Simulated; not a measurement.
# B2Tm, r2SCAN: a self-consistent calculation at fixed positions

Program: an electronic-structure code (development build), plane waves with its own PAW datasets. The cell is a known structure type with other elements put in, at an estimated volume. It was generated, and needn't be a real material.

## Input

Lengths are in Å, energies in eV and positions fractional. Keys for the starting density, mixing and convergence are left out.

```yaml
crystal:
  lattice:
    - [1.591492, 2.756545, 0.0]
    - [-1.591492, 2.756545, 0.0]
    - [0.0, 0.0, 3.997588]
  atoms:
    - { symbol: B, position: [0.3333, 0.3334, 0.5] }
    - { symbol: B, position: [0.6666, 0.6667, 0.5] }
    - { symbol: Tm, position: [0.0, 0.0, 0.0] }
kpoints:
  mp_grid: { grid: [6, 6, 5], shift: [0.0, 0.0, 0.5] }
magnetization:
  spin_polarized: false
scf:
  occupations: { method: fermi_dirac, width: 0.0163 }
  lower_state_search: standard
hamiltonian:
  pseudopotentials: { kind: paw }
  xc: r2scan
basis:
  ecutwfc: 500
```

## Result

- Free energy: -13236.4156 eV per cell, -4412.1385 eV per atom (its zero depends on the PAW datasets)
- Energy extrapolated to zero smearing: -13236.4095 eV per cell
- Valence electrons: 29
- k-points at the start of the run: 92 (the crystal's symmetry wasn't imposed)
- Spin: not polarised

Electrons near each atom are the smooth valence density's integral over a sphere (radii in Å: B 1.15, Tm 1.40). The spheres may overlap, only waves up to 11 Å⁻¹ are summed, and the values aren't ionic charges.

| Atom | Electrons |
|---|---|
| B 1 | 3.01 |
| B 2 | 3.01 |
| Tm 3 | 21.12 |

Long-wave Fourier components of the smooth valence density, as its integral over the cell times exp(-iG·r), in electrons:

| h k l | d, Å | Re | Im |
|---|---|---|---|
| 0 0 1 | 3.998 | 14.2 | 0.00 |
| 0 1 0 | 2.756 | 13.7 | 0.00 |
| 1 0 0 | 2.756 | 13.7 | 0.00 |
| 1 1 0 | 2.756 | 13.7 | 0.00 |
| 0 1 1 | 2.269 | 13.8 | 0.00 |
| 0 1 -1 | 2.269 | 13.8 | 0.00 |
| 1 0 1 | 2.269 | 13.8 | 0.00 |
| 1 0 -1 | 2.269 | 13.8 | 0.00 |
| 1 1 1 | 2.269 | 13.8 | 0.00 |
| 1 1 -1 | 2.269 | 13.8 | 0.00 |
| 0 0 2 | 1.999 | 12.4 | 0.00 |
| 0 1 2 | 1.618 | 8.96 | 0.00 |
| 0 1 -2 | 1.618 | 8.95 | 0.00 |
| 1 0 2 | 1.618 | 8.96 | 0.00 |

This state isn't known to be the ground state.
